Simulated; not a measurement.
# AuSeCs2Cl6, PBE: a self-consistent calculation at fixed positions

Program: an electronic-structure code (development build), plane waves with its own PAW datasets. The cell is a known structure type with other elements put in, at an estimated volume. It was generated, and needn't be a real material.

## Input

Lengths are in Å, energies in eV and positions fractional. Keys for the starting density, mixing and convergence are left out.

```yaml
crystal:
  lattice:
    - [0.0, 7.549077, 0.0]
    - [7.549077, 0.0, 0.0]
    - [3.774538, 3.774538, -5.63112]
  atoms:
    - { symbol: Au, position: [0.0, 0.0, 0.0] }
    - { symbol: Se, position: [0.5, 0.5, 0.0] }
    - { symbol: Cs, position: [0.75, 0.25, 0.5] }
    - { symbol: Cs, position: [0.25, 0.75, 0.5] }
    - { symbol: Cl, position: [0.285, 0.285, 0.43] }
    - { symbol: Cl, position: [0.715, 0.715, 0.57] }
    - { symbol: Cl, position: [0.22, 0.22, 0.0] }
    - { symbol: Cl, position: [0.22, 0.78, 0.0] }
    - { symbol: Cl, position: [0.78, 0.78, 0.0] }
    - { symbol: Cl, position: [0.78, 0.22, 0.0] }
kpoints:
  mp_grid: { grid: [3, 3, 3], shift: [0.0, 0.0, 0.5] }
magnetization:
  spin_polarized: false
scf:
  occupations: { method: cold, width: 0.0701 }
  lower_state_search: "off"
hamiltonian:
  pseudopotentials: { kind: paw }
  xc: pbe
basis:
  ecutwfc: 420
```

## Result

- Free energy: -36446.7397 eV per cell, -3644.6740 eV per atom (its zero depends on the PAW datasets)
- Energy extrapolated to zero smearing: -36446.7391 eV per cell
- Valence electrons: 95
- k-points at the start of the run: 6
- Spin: not polarised

Electrons near each atom are the smooth valence density's integral over a sphere (radii in Å: Au 1.40, Se 1.40, Cs 1.40, Cl 1.28). The spheres may overlap, only waves up to 11 Å⁻¹ are summed, and the values aren't ionic charges.

| Atom | Electrons |
|---|---|
| Au 1 | 17.94 |
| Se 2 | 14.65 |
| Cs 3 | 6.67 |
| Cs 4 | 6.67 |
| Cl 5 | 6.17 |
| Cl 6 | 6.17 |
| Cl 7 | 6.21 |
| Cl 8 | 6.21 |
| Cl 9 | 6.21 |
| Cl 10 | 6.21 |

Long-wave Fourier components of the smooth valence density, as its integral over the cell times exp(-iG·r), in electrons:

| h k l | d, Å | Re | Im |
|---|---|---|---|
| 0 1 0 | 6.271 | 4.27 | 0.00 |
| 1 0 0 | 6.271 | 4.27 | 0.00 |
| 0 1 1 | 6.271 | 4.27 | 0.00 |
| 1 0 1 | 6.271 | 4.27 | 0.00 |
| 0 0 1 | 5.631 | 30.4 | 0.00 |
| 1 -1 0 | 5.338 | 29.8 | 0.00 |
| 1 1 1 | 5.338 | 29.8 | 0.00 |
| 1 -1 -1 | 3.874 | 27.3 | 0.00 |
| 1 1 0 | 3.874 | 27.3 | 0.00 |
| 1 1 2 | 3.874 | 27.3 | 0.00 |
| 1 -1 1 | 3.874 | 27.3 | 0.00 |
| 0 2 1 | 3.775 | 26.7 | 0.00 |
| 2 0 1 | 3.775 | 26.7 | 0.00 |
| 0 1 -1 | 3.361 | 9.17 | 0.00 |

This state isn't known to be the ground state.
